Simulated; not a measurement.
# F6KTl2Ta, a composed functional: a self-consistent calculation at fixed positions

Program: an electronic-structure code (development build), plane waves with its own PAW datasets. The cell is a known structure type with other elements put in, at an estimated volume. It was generated, and needn't be a real material.

## Input

Lengths are in Å, energies in eV and positions fractional. Keys for the starting density, mixing and convergence are left out.

```yaml
crystal:
  lattice:
    - [0.0, 4.560177, 4.560177]
    - [4.560177, 0.0, 4.560177]
    - [4.560177, 4.560177, 0.0]
  atoms:
    - { symbol: F, position: [0.773, 0.227, 0.227] }
    - { symbol: F, position: [0.227, 0.773, 0.227] }
    - { symbol: F, position: [0.227, 0.773, 0.773] }
    - { symbol: F, position: [0.773, 0.227, 0.773] }
    - { symbol: F, position: [0.227, 0.227, 0.773] }
    - { symbol: F, position: [0.773, 0.773, 0.227] }
    - { symbol: K, position: [0.5, 0.5, 0.5] }
    - { symbol: Tl, position: [0.25, 0.25, 0.25] }
    - { symbol: Tl, position: [0.75, 0.75, 0.75] }
    - { symbol: Ta, position: [0.0, 0.0, 0.0] }
kpoints:
  mp_grid: { grid: [4, 4, 4], shift: [0.0, 0.0, 0.0] }
magnetization:
  spin_polarized: false
scf:
  occupations: { method: fermi_dirac }
  lower_state_search: "off"
hamiltonian:
  pseudopotentials: { kind: paw }
  xc:
    exchange: { pbe: { weight: 1.0, kappa: 0.916, mu: 0.1684 } }
    correlation: pbesol
basis:
  ecutwfc: 420
```

## Result

- Free energy: -38994.3658 eV per cell, -3899.4366 eV per atom (its zero depends on the PAW datasets)
- Energy extrapolated to zero smearing: -38994.1846 eV per cell
- Valence electrons: 90
- k-points at the start of the run: 8
- Spin: not polarised

Electrons near each atom are the smooth valence density's integral over a sphere (radii in Å: F 0.96, K 1.40, Tl 1.40, Ta 1.40). The spheres may overlap, only waves up to 11 Å⁻¹ are summed, and the values aren't ionic charges.

| Atom | Electrons |
|---|---|
| F 1 | 6.69 |
| F 2 | 6.69 |
| F 3 | 6.69 |
| F 4 | 6.69 |
| F 5 | 6.69 |
| F 6 | 6.69 |
| K 7 | 7.94 |
| Tl 8 | 11.12 |
| Tl 9 | 11.12 |
| Ta 10 | 11.26 |

Long-wave Fourier components of the smooth valence density, as its integral over the cell times exp(-iG·r), in electrons:

| h k l | d, Å | Re | Im |
|---|---|---|---|
| 0 0 1 | 5.266 | 8.31 | 0.00 |
| 0 1 0 | 5.266 | 8.31 | 0.00 |
| 1 0 0 | 5.266 | 8.31 | 0.00 |
| 1 1 1 | 5.266 | 8.31 | 0.00 |
| 0 1 1 | 4.560 | 10.0 | 0.00 |
| 1 0 1 | 4.560 | 10.0 | 0.00 |
| 1 1 0 | 4.560 | 10.0 | 0.00 |
| 0 1 -1 | 3.224 | 16.7 | 0.00 |
| 1 0 -1 | 3.224 | 16.7 | 0.00 |
| 1 1 2 | 3.224 | 16.7 | 0.00 |
| 1 2 1 | 3.224 | 16.7 | 0.00 |
| 1 -1 0 | 3.224 | 16.7 | 0.00 |
| 2 1 1 | 3.224 | 16.7 | 0.00 |
| 0 1 2 | 2.750 | -0.23 | 0.00 |

This state isn't known to be the ground state.
